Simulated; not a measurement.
# SiPb, PBE: a self-consistent calculation at fixed positions

Program: an electronic-structure code (development build), plane waves with its own PAW datasets. The cell is a known structure type with other elements put in, at an estimated volume. It was generated, and needn't be a real material.

## Input

Lengths are in Å, energies in eV and positions fractional. Keys for the starting density, mixing and convergence are left out.

```yaml
crystal:
  lattice:
    - [0.0, 2.790339, 2.790339]
    - [2.790339, 0.0, 2.790339]
    - [2.790339, 2.790339, 0.0]
  atoms:
    - { symbol: Si, position: [0.0, 0.0, 0.0] }
    - { symbol: Pb, position: [0.25, 0.25, 0.25] }
kpoints:
  mp_grid: { grid: [6, 6, 6], shift: [0.0, 0.0, 0.0] }
magnetization:
  spin_polarized: false
scf:
  occupations: { method: cold, width: 0.0311 }
  lower_state_search: "off"
hamiltonian:
  pseudopotentials: { kind: paw }
  xc: pbe
basis:
  ecutwfc: 420
```

## Result

- Free energy: -12539.8858 eV per cell, -6269.9429 eV per atom (its zero depends on the PAW datasets)
- Energy extrapolated to zero smearing: -12539.8857 eV per cell
- Valence electrons: 18
- k-points at the start of the run: 16
- Spin: not polarised

Electrons near each atom are the smooth valence density's integral over a sphere (radii in Å: Si 1.40, Pb 1.40). The spheres may overlap, only waves up to 11 Å⁻¹ are summed, and the values aren't ionic charges.

| Atom | Electrons |
|---|---|
| Si 1 | 3.88 |
| Pb 2 | 12.61 |

Long-wave Fourier components of the smooth valence density, as its integral over the cell times exp(-iG·r), in electrons:

| h k l | d, Å | Re | Im |
|---|---|---|---|
| 0 1 0 | 3.222 | 1.36 | -8.09 |
| 1 0 0 | 3.222 | 1.36 | -8.09 |
| 0 0 1 | 3.222 | 1.36 | -8.09 |
| 1 1 1 | 3.222 | 1.36 | 8.09 |
| 0 1 1 | 2.790 | -6.04 | 0.00 |
| 1 0 1 | 2.790 | -6.04 | 0.00 |
| 1 1 0 | 2.790 | -6.04 | 0.00 |
| 1 -1 0 | 1.973 | 4.12 | 0.00 |
| 0 1 -1 | 1.973 | 4.12 | 0.00 |
| 1 0 -1 | 1.973 | 4.12 | 0.00 |
| 1 2 1 | 1.973 | 4.12 | 0.00 |
| 2 1 1 | 1.973 | 4.12 | 0.00 |
| 1 1 2 | 1.973 | 4.12 | 0.00 |
| 1 -1 1 | 1.683 | -0.19 | -2.92 |

This state isn't known to be the ground state.
